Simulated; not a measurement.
# N2CaC, a composed functional: a self-consistent calculation at fixed positions

Program: an electronic-structure code (development build), plane waves with its own PAW datasets. The cell is strained, with displaced atoms. It was generated, and needn't be a real material.

## Input

Lengths are in Å, energies in eV and positions fractional. Keys for the starting density, mixing and convergence are left out.

```yaml
crystal:
  lattice:
    - [1.315638, -3.716551, 0.00033]
    - [-0.060372, 2.081754, -3.223987]
    - [4.048667, 3.614579, 0.040039]
  atoms:
    - { symbol: "N", position: [0.433982, 0.58223, 0.27161] }
    - { symbol: "N", position: [0.583779, 0.425767, 0.73281] }
    - { symbol: Ca, position: [0.987736, 0.98886, 0.006268] }
    - { symbol: C, position: [0.492306, 0.493111, 0.494288] }
kpoints:
  mp_grid: { grid: [6, 6, 4], shift: [0.5, 0.5, 0.5] }
magnetization:
  spin_polarized: false
scf:
  occupations: { method: fermi_dirac }
  lower_state_search: "off"
hamiltonian:
  pseudopotentials: { kind: paw }
  xc: { exchange: { b88: 0.56, rpbe: 0.44 }, correlation: pbesol }
basis:
  ecutwfc: 420
```

## Result

- Free energy: -2852.4924 eV per cell, -713.1231 eV per atom (its zero depends on the PAW datasets)
- Energy extrapolated to zero smearing: -2852.4924 eV per cell
- Valence electrons: 24
- k-points at the start of the run: 72
- Spin: not polarised

Electrons near each atom are the smooth valence density's integral over a sphere (radii in Å: N 1.02, Ca 1.40, C 1.06). The spheres may overlap, only waves up to 11 Å⁻¹ are summed, and the values aren't ionic charges.

| Atom | Electrons |
|---|---|
| N 1 | 5.64 |
| N 2 | 5.46 |
| Ca 3 | 8.37 |
| C 4 | 5.95 |

Long-wave Fourier components of the smooth valence density, as the integral over the cell of the density times exp(-iG·r), in electrons:

| h k l | d, Å | Re | Im |
|---|---|---|---|
| 0 0 1 | 4.935 | 3.51 | -0.34 |
| 1 -1 -1 | 3.299 | -3.08 | 0.48 |
| 1 0 0 | 3.268 | -3.11 | 0.72 |
| 0 1 0 | 3.229 | -3.01 | 0.50 |
| 1 0 -1 | 3.107 | 12.0 | 0.51 |
| 1 -1 0 | 3.082 | 12.1 | -0.06 |
| 0 1 1 | 2.967 | 11.7 | 0.19 |
| 0 1 -1 | 2.497 | 4.32 | 0.52 |
| 1 -1 -2 | 2.495 | 4.32 | 0.27 |
| 0 0 2 | 2.467 | 0.66 | -0.08 |
| 1 0 1 | 2.456 | 4.36 | 0.48 |
| 1 0 -2 | 2.260 | 6.71 | 0.64 |
| 1 -1 1 | 2.232 | 6.59 | -0.42 |
| 0 1 2 | 2.165 | 6.31 | -0.44 |

This state isn't known to be the ground state.
